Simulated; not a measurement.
# O6Sn4K4, PBE: a self-consistent calculation at fixed positions

Program: an electronic-structure code (development build), plane waves with its own PAW datasets. The cell is disordered. It was generated, and needn't be a real material.

## Input

Lengths are in Å, energies in eV and positions fractional. Keys for the starting density, mixing and convergence are left out.

```yaml
crystal:
  lattice:
    - [7.093134, -0.22564, -0.784898]
    - [1.297375, 6.734545, -0.126771]
    - [-0.987505, -1.809722, 6.563297]
  atoms:
    - { symbol: O, position: [0.70694, 0.475266, 0.253054] }
    - { symbol: O, position: [0.822228, 0.262341, 0.05446] }
    - { symbol: O, position: [0.029695, 0.843826, 0.173921] }
    - { symbol: O, position: [0.99268, 0.090089, 0.38491] }
    - { symbol: O, position: [0.782937, 0.858171, 0.602074] }
    - { symbol: O, position: [0.332056, 0.617894, 0.783254] }
    - { symbol: Sn, position: [0.350286, 0.820193, 0.12933] }
    - { symbol: Sn, position: [0.0283, 0.991368, 0.888981] }
    - { symbol: Sn, position: [0.165244, 0.460797, 0.946099] }
    - { symbol: Sn, position: [0.504066, 0.672432, 0.478259] }
    - { symbol: K, position: [0.100957, 0.474807, 0.399026] }
    - { symbol: K, position: [0.724718, 0.618884, 0.92892] }
    - { symbol: K, position: [0.606939, 0.186556, 0.401894] }
    - { symbol: K, position: [0.480936, 0.092228, 0.839788] }
kpoints:
  mp_grid: { grid: [3, 3, 3], shift: [0.0, 0.0, 0.0] }
magnetization:
  spin_polarized: false
scf:
  occupations: { method: gaussian, width: 0.0103 }
  lower_state_search: "off"
hamiltonian:
  pseudopotentials: { kind: paw }
  xc: pbe
basis:
  ecutwfc: 420
```

## Result

- Free energy: -33642.4499 eV per cell, -2403.0321 eV per atom (its zero depends on the PAW datasets)
- Energy extrapolated to zero smearing: -33642.4495 eV per cell
- Valence electrons: 128
- k-points at the start of the run: 14
- Spin: not polarised

Electrons near each atom are the smooth valence density's integral over a sphere (radii in Å: O 0.95, Sn 1.40, K 1.40). The spheres may overlap, only waves up to 11 Å⁻¹ are summed, and the values aren't ionic charges.

| Atom | Electrons |
|---|---|
| O 1 | 5.40 |
| O 2 | 5.39 |
| O 3 | 5.39 |
| O 4 | 5.29 |
| O 5 | 5.43 |
| O 6 | 5.48 |
| Sn 7 | 12.32 |
| Sn 8 | 12.03 |
| Sn 9 | 12.16 |
| Sn 10 | 12.15 |
| K 11 | 7.87 |
| K 12 | 7.91 |
| K 13 | 7.87 |
| K 14 | 7.88 |

Long-wave Fourier components of the smooth valence density, as its integral over the cell times exp(-iG·r), in electrons:

| h k l | d, Å | Re | Im |
|---|---|---|---|
| 1 0 0 | 6.902 | 0.94 | -4.76 |
| 0 1 0 | 6.508 | -2.71 | 15.6 |
| 0 0 1 | 6.419 | 15.7 | -5.44 |
| 0 1 -1 | 5.373 | 3.45 | -4.26 |
| 1 0 -1 | 5.264 | 11.2 | -12.1 |
| 1 1 0 | 4.973 | 16.5 | -6.72 |
| 1 1 -1 | 4.862 | 15.8 | 7.81 |
| 1 -1 0 | 4.529 | -2.57 | 14.9 |
| 1 0 1 | 4.287 | 16.8 | -13.3 |
| 0 1 1 | 4.045 | 0.90 | 3.13 |
| 1 -1 1 | 3.808 | -13.9 | 3.32 |
| 1 -1 -1 | 3.602 | -1.25 | -22.5 |
| 2 0 0 | 3.451 | 8.43 | -7.98 |
| 1 1 1 | 3.388 | -8.29 | -13.2 |

This state isn't known to be the ground state.
